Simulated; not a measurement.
# PPbAu, a composed functional: a self-consistent calculation at fixed positions

Program: an electronic-structure code (development build), plane waves with its own PAW datasets. The cell is a known structure type with other elements put in, then strained and with its atoms displaced. It was generated, and needn't be a real material.

## Input

Lengths are in Å, energies in eV and positions fractional. Keys for the starting density, mixing and convergence are left out.

```yaml
crystal:
  lattice:
    - [0.049431, 3.169317, 3.138188]
    - [3.124199, 0.052823, 3.134796]
    - [3.139708, 3.181435, 0.037314]
  atoms:
    - { symbol: P, position: [0.45682, 0.550253, 0.496948] }
    - { symbol: Pb, position: [0.990895, 0.997604, 0.00947] }
    - { symbol: Au, position: [0.233423, 0.265892, 0.249123] }
kpoints:
  mp_grid: { grid: [3, 3, 3], shift: [0, 0, 0] }
magnetization:
  spin_polarized: false
scf:
  occupations: { method: methfessel_paxton, width: 0.1042 }
hamiltonian:
  pseudopotentials: { kind: paw }
  xc: { preset: r2scan0, exx: 0.172 }
basis:
  ecutwfc: 500
```

## Result

The hybrid ran on the mesh above. Its free energy and density were then corrected to a 5×5×5 mesh, by adding the change that an r2SCAN run showed between the two meshes.

- Free energy: -25838.2116 eV per cell, -8612.7372 eV per atom (its zero depends on the PAW datasets)
- Valence electrons: 38
- k-points at the start of the run: 14
- Spin: not polarised

Electrons near each atom are the smooth valence density's integral over a sphere (radii in Å: P 1.39, Pb 1.40, Au 1.40). The spheres may overlap, only waves up to 11 Å⁻¹ are summed, and the values aren't ionic charges.

| Atom | Electrons |
|---|---|
| P 1 | 4.39 |
| Pb 2 | 12.19 |
| Au 3 | 18.13 |

Long-wave Fourier components of the smooth valence density, as its integral over the cell times exp(-iG·r), in electrons:

| h k l | d, Å | Re | Im |
|---|---|---|---|
| 1 1 1 | 3.662 | 6.31 | 13.8 |
| 0 0 1 | 3.604 | 6.45 | -14.0 |
| 1 0 0 | 3.585 | 7.84 | -13.5 |
| 0 1 0 | 3.580 | 5.12 | -12.5 |
| 1 0 1 | 3.148 | -2.43 | -0.78 |
| 1 1 0 | 3.118 | -2.45 | 0.42 |
| 0 1 1 | 3.107 | -2.47 | 0.23 |
| 1 1 2 | 2.235 | 14.1 | -0.11 |
| 2 1 1 | 2.229 | 14.0 | 1.45 |
| 1 2 1 | 2.212 | 13.8 | -0.79 |
| 0 1 -1 | 2.201 | 13.7 | -0.67 |
| 1 0 -1 | 2.189 | 13.6 | 1.51 |
| 1 -1 0 | 2.189 | 13.4 | 2.15 |
| 2 1 2 | 1.914 | 4.57 | -6.42 |

This state isn't known to be the ground state.
